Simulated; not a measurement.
# Hf4Te4Sn4C, PBE: a self-consistent calculation at fixed positions

Program: an electronic-structure code (development build), plane waves with its own PAW datasets. The cell is a crystal's, with a point defect. It was generated, and needn't be a real material.

## Input

Lengths are in Å, energies in eV and positions fractional. Keys for the starting density, mixing and convergence are left out.

```yaml
crystal:
  lattice:
    - [8.098398, 0.001486, 0.004675]
    - [0.000743, 4.045907, -0.002236]
    - [0.005134, -0.004912, 8.877034]
  atoms:
    - { symbol: Hf, position: [0.003259, 0.507592, 0.23869] }
    - { symbol: Hf, position: [0.490428, 0.521054, 0.248061] }
    - { symbol: Hf, position: [0.245151, 0.995875, 0.749676] }
    - { symbol: Hf, position: [0.757941, 0.993625, 0.764721] }
    - { symbol: Te, position: [0.996947, 0.482739, 0.612946] }
    - { symbol: Te, position: [0.505344, 0.502662, 0.630723] }
    - { symbol: Te, position: [0.242788, 0.029186, 0.377441] }
    - { symbol: Te, position: [0.750973, 0.99336, 0.39012] }
    - { symbol: Sn, position: [0.003405, 0.991038, 0.997454] }
    - { symbol: Sn, position: [0.507161, 0.97004, 0.998579] }
    - { symbol: Sn, position: [0.256817, 0.512377, 0.009557] }
    - { symbol: Sn, position: [0.74657, 0.515173, 0.995622] }
    - { symbol: C, position: [0.548098, 0.956364, 0.538576] }
kpoints:
  mp_grid: { grid: [3, 5, 2], shift: [0.5, 0.5, 0.0] }
magnetization:
  spin_polarized: false
scf:
  occupations: { method: fermi_dirac }
  lower_state_search: "off"
hamiltonian:
  pseudopotentials: { kind: paw }
  xc: pbe
basis:
  ecutwfc: 420
```

## Result

- Free energy: -115151.8533 eV per cell, -8857.8349 eV per atom (its zero depends on the PAW datasets)
- Energy extrapolated to zero smearing: -115151.7672 eV per cell
- Valence electrons: 228
- k-points at the start of the run: 16
- Spin: not polarised

Electrons near each atom are the smooth valence density's integral over a sphere (radii in Å: Hf 1.40, Te 1.40, Sn 1.40, C 1.06). The spheres may overlap, only waves up to 11 Å⁻¹ are summed, and the values aren't ionic charges.

| Atom | Electrons |
|---|---|
| Hf 1 | 23.89 |
| Hf 2 | 23.87 |
| Hf 3 | 23.83 |
| Hf 4 | 23.97 |
| Te 5 | 14.14 |
| Te 6 | 14.33 |
| Te 7 | 14.16 |
| Te 8 | 14.23 |
| Sn 9 | 12.55 |
| Sn 10 | 12.57 |
| Sn 11 | 12.56 |
| Sn 12 | 12.59 |
| C 13 | 3.76 |

Long-wave Fourier components of the smooth valence density, as its integral over the cell times exp(-iG·r), in electrons:

| h k l | d, Å | Re | Im |
|---|---|---|---|
| 0 0 1 | 8.877 | 9.08 | 1.50 |
| 1 0 0 | 8.098 | -1.54 | 0.21 |
| 1 0 1 | 5.986 | -2.06 | -0.14 |
| 1 0 -1 | 5.979 | 6.72 | 0.59 |
| 0 0 2 | 4.439 | -35.1 | -1.36 |
| 2 0 0 | 4.049 | 2.39 | -1.47 |
| 0 1 0 | 4.046 | 2.86 | 7.32 |
| 1 0 2 | 3.894 | -6.29 | 4.71 |
| 1 0 -2 | 3.890 | 2.41 | 4.83 |
| 2 0 1 | 3.686 | -0.90 | -45.1 |
| 0 1 -1 | 3.683 | -4.64 | -43.9 |
| 2 0 -1 | 3.682 | -2.75 | 48.3 |
| 0 1 1 | 3.680 | -1.49 | 54.4 |
| 1 1 0 | 3.620 | -2.84 | -2.85 |

This state isn't known to be the ground state.
